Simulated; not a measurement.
# Rh2LuB2, HSE06: a self-consistent calculation at fixed positions

Program: an electronic-structure code (development build), plane waves with its own PAW datasets. The cell is a known structure type with other elements put in, then strained and with its atoms displaced. It was generated, and needn't be a real material.

## Input

Lengths are in Å, energies in eV and positions fractional. Keys for the starting density, mixing and convergence are left out.

```yaml
crystal:
  lattice:
    - [0.007441, 3.726464, -0.006402]
    - [3.800605, 0.007441, 0.034218]
    - [1.861807, 1.874851, -4.590529]
  atoms:
    - { symbol: Rh, position: [0.722392, 0.269665, 0.511795] }
    - { symbol: Rh, position: [0.230991, 0.793541, 0.494602] }
    - { symbol: Lu, position: [0.952689, 0.022622, 0.997302] }
    - { symbol: B, position: [0.378823, 0.392725, 0.290548] }
    - { symbol: B, position: [0.683563, 0.687359, 0.68863] }
kpoints:
  mp_grid: { grid: [3, 3, 2], shift: [0, 0, 0] }
magnetization:
  spin_polarized: false
scf:
  occupations: { method: gaussian, width: 0.1267 }
hamiltonian:
  pseudopotentials: { kind: paw }
  xc: hse06
basis:
  ecutwfc: 420
```

## Result

The hybrid ran on the mesh above. Its free energy and density were then corrected to a 5×5×4 mesh, by adding the change that a PBE run showed between the two meshes.

- Free energy: -27857.1223 eV per cell, -5571.4245 eV per atom (its zero depends on the PAW datasets)
- Valence electrons: 65
- k-points at the start of the run: 10
- Spin: not polarised

Electrons near each atom are the smooth valence density's integral over a sphere (radii in Å: Rh 1.40, Lu 1.40, B 1.15). The spheres may overlap, only waves up to 11 Å⁻¹ are summed, and the values aren't ionic charges.

| Atom | Electrons |
|---|---|
| Rh 1 | 17.06 |
| Rh 2 | 17.08 |
| Lu 3 | 22.88 |
| B 4 | 3.05 |
| B 5 | 3.26 |

Long-wave Fourier components of the smooth valence density, as its integral over the cell times exp(-iG·r), in electrons:

| h k l | d, Å | Re | Im |
|---|---|---|---|
| 0 0 1 | 4.604 | -8.20 | 0.83 |
| 0 1 0 | 3.535 | 18.3 | -2.50 |
| 0 1 1 | 3.490 | 16.1 | -1.86 |
| 1 0 1 | 3.458 | 15.0 | 5.93 |
| 1 0 0 | 3.450 | 15.2 | 5.73 |
| 1 1 1 | 2.666 | -1.43 | 3.23 |
| 1 -1 0 | 2.655 | -1.41 | 0.35 |
| 0 1 -1 | 2.409 | 14.0 | -2.47 |
| 1 0 2 | 2.373 | 16.8 | 4.80 |
| 0 1 2 | 2.367 | 15.5 | -1.64 |
| 1 0 -1 | 2.365 | 16.9 | 3.85 |
| 1 1 0 | 2.317 | 30.0 | 1.62 |
| 1 -1 1 | 2.315 | 27.8 | 11.5 |
| 0 0 2 | 2.302 | 28.9 | -0.34 |

This state isn't known to be the ground state.
